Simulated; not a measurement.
# Pd3Ce, PBE: a self-consistent calculation at fixed positions

Program: an electronic-structure code (development build), plane waves with its own PAW datasets. The cell is a known structure type with other elements put in, at an estimated volume. It was generated, and needn't be a real material.

## Input

Lengths are in Å, energies in eV and positions fractional. Keys for the starting density, mixing and convergence are left out.

```yaml
crystal:
  lattice:
    - [0.0, 4.154642, 0.0]
    - [4.154642, 0.0, 0.0]
    - [2.077321, 2.077321, -4.271357]
  atoms:
    - { symbol: Pd, position: [0.75, 0.25, 0.5] }
    - { symbol: Pd, position: [0.25, 0.75, 0.5] }
    - { symbol: Ce, position: [0.0, 0.0, 0.0] }
    - { symbol: Pd, position: [0.5, 0.5, 0.0] }
kpoints:
  mp_grid: { grid: [5, 5, 4], shift: [0.0, 0.0, 0.0] }
magnetization:
  spin_polarized: false
scf:
  occupations: { method: fermi_dirac }
  lower_state_search: "off"
hamiltonian:
  pseudopotentials: { kind: paw }
  xc: pbe
basis:
  ecutwfc: 420
```

## Result

- Free energy: -27497.1226 eV per cell, -6874.2807 eV per atom (its zero depends on the PAW datasets)
- Energy extrapolated to zero smearing: -27497.0406 eV per cell
- Valence electrons: 66
- k-points at the start of the run: 33
- Spin: not polarised

Electrons near each atom are the smooth valence density's integral over a sphere (radii in Å: Pd 1.40, Ce 1.40). The spheres may overlap, only waves up to 11 Å⁻¹ are summed, and the values aren't ionic charges.

| Atom | Electrons |
|---|---|
| Pd 1 | 17.28 |
| Pd 2 | 17.28 |
| Ce 3 | 9.44 |
| Pd 4 | 17.29 |

Long-wave Fourier components of the smooth valence density, as its integral over the cell times exp(-iG·r), in electrons:

| h k l | d, Å | Re | Im |
|---|---|---|---|
| 0 0 1 | 4.271 | -7.27 | 0.00 |
| 0 1 0 | 3.736 | -7.24 | 0.00 |
| 0 1 1 | 3.736 | -7.24 | 0.00 |
| 1 0 0 | 3.736 | -7.24 | 0.00 |
| 1 0 1 | 3.736 | -7.24 | 0.00 |
| 1 1 1 | 2.938 | -7.03 | 0.00 |
| 1 -1 0 | 2.938 | -7.03 | 0.00 |
| 1 1 0 | 2.421 | 31.3 | 0.00 |
| 1 1 2 | 2.421 | 31.3 | 0.00 |
| 1 -1 1 | 2.421 | 31.3 | 0.00 |
| 1 -1 -1 | 2.421 | 31.3 | 0.00 |
| 0 1 2 | 2.349 | -6.55 | 0.00 |
| 0 1 -1 | 2.349 | -6.55 | 0.00 |
| 1 0 2 | 2.349 | -6.55 | 0.00 |

This state isn't known to be the ground state.
